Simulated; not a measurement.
# Ga2Na2As4K4, a composed functional: a self-consistent calculation at fixed positions

Program: an electronic-structure code (development build), plane waves with its own PAW datasets. The cell is strained, with displaced atoms. It was generated, and needn't be a real material.

## Input

Lengths are in Å, energies in eV and positions fractional. Keys for the starting density, mixing and convergence are left out.

```yaml
crystal:
  lattice:
    - [-0.042978, -0.007604, 6.772856]
    - [6.858607, 0.005687, -0.044021]
    - [3.457046, 7.61626, -3.417004]
  atoms:
    - { symbol: Ga, position: [0.715694, 0.519343, 0.982438] }
    - { symbol: Ga, position: [0.270183, 0.478884, 0.984555] }
    - { symbol: Na, position: [0.199763, 0.032165, 0.986697] }
    - { symbol: Na, position: [0.742797, 0.980518, 0.022266] }
    - { symbol: As, position: [0.586275, 0.610596, 0.212518] }
    - { symbol: As, position: [0.406891, 0.388735, 0.799286] }
    - { symbol: As, position: [0.860721, 0.825866, 0.79432] }
    - { symbol: As, position: [0.09293, 0.171583, 0.21651] }
    - { symbol: K, position: [0.729062, 0.434506, 0.610186] }
    - { symbol: K, position: [0.171011, 0.59815, 0.35124] }
    - { symbol: K, position: [0.651405, 0.056405, 0.348166] }
    - { symbol: K, position: [0.317644, 0.037474, 0.647072] }
kpoints:
  mp_grid: { grid: [3, 3, 3], shift: [0.5, 0.0, 0.5] }
magnetization:
  spin_polarized: false
scf:
  occupations: { method: fermi_dirac }
  lower_state_search: "off"
hamiltonian:
  pseudopotentials: { kind: paw }
  xc: { exchange: { rpbe: 0.61, rpw86: 0.39 }, correlation: lyp }
basis:
  ecutwfc: 420
```

## Result

- Free energy: -36271.1374 eV per cell, -3022.5948 eV per atom (its zero depends on the PAW datasets)
- Energy extrapolated to zero smearing: -36271.1293 eV per cell
- Valence electrons: 140
- k-points at the start of the run: 14
- Spin: not polarised

Electrons near each atom are the smooth valence density's integral over a sphere (radii in Å: Ga 1.40, Na 1.40, As 1.40, K 1.40). The spheres may overlap, only waves up to 11 Å⁻¹ are summed, and the values aren't ionic charges.

| Atom | Electrons |
|---|---|
| Ga 1 | 11.84 |
| Ga 2 | 11.79 |
| Na 3 | 8.32 |
| Na 4 | 8.34 |
| As 5 | 13.97 |
| As 6 | 14.14 |
| As 7 | 13.97 |
| As 8 | 13.91 |
| K 9 | 7.86 |
| K 10 | 7.84 |
| K 11 | 7.84 |
| K 12 | 7.85 |

Long-wave Fourier components of the smooth valence density, as its integral over the cell times exp(-iG·r), in electrons:

| h k l | d, Å | Re | Im |
|---|---|---|---|
| 0 0 1 | 7.610 | 35.0 | -0.05 |
| 0 1 1 | 6.256 | -10.9 | -0.55 |
| 0 1 0 | 6.249 | -14.0 | -3.68 |
| 1 0 -1 | 6.193 | 1.30 | 4.35 |
| 1 0 0 | 6.182 | -9.57 | 2.82 |
| 1 -1 -1 | 4.850 | 3.84 | -2.19 |
| 1 1 0 | 4.788 | 0.57 | 1.38 |
| 1 -1 -2 | 4.095 | -17.4 | -1.55 |
| 1 -1 0 | 4.085 | 42.7 | -1.16 |
| 0 1 2 | 4.082 | -9.80 | -6.26 |
| 0 1 -1 | 4.075 | -6.02 | 3.42 |
| 1 0 -2 | 4.065 | -2.11 | -0.60 |
| 1 0 1 | 4.056 | -1.43 | -4.41 |
| 1 1 -1 | 4.054 | 26.6 | 5.22 |

This state isn't known to be the ground state.
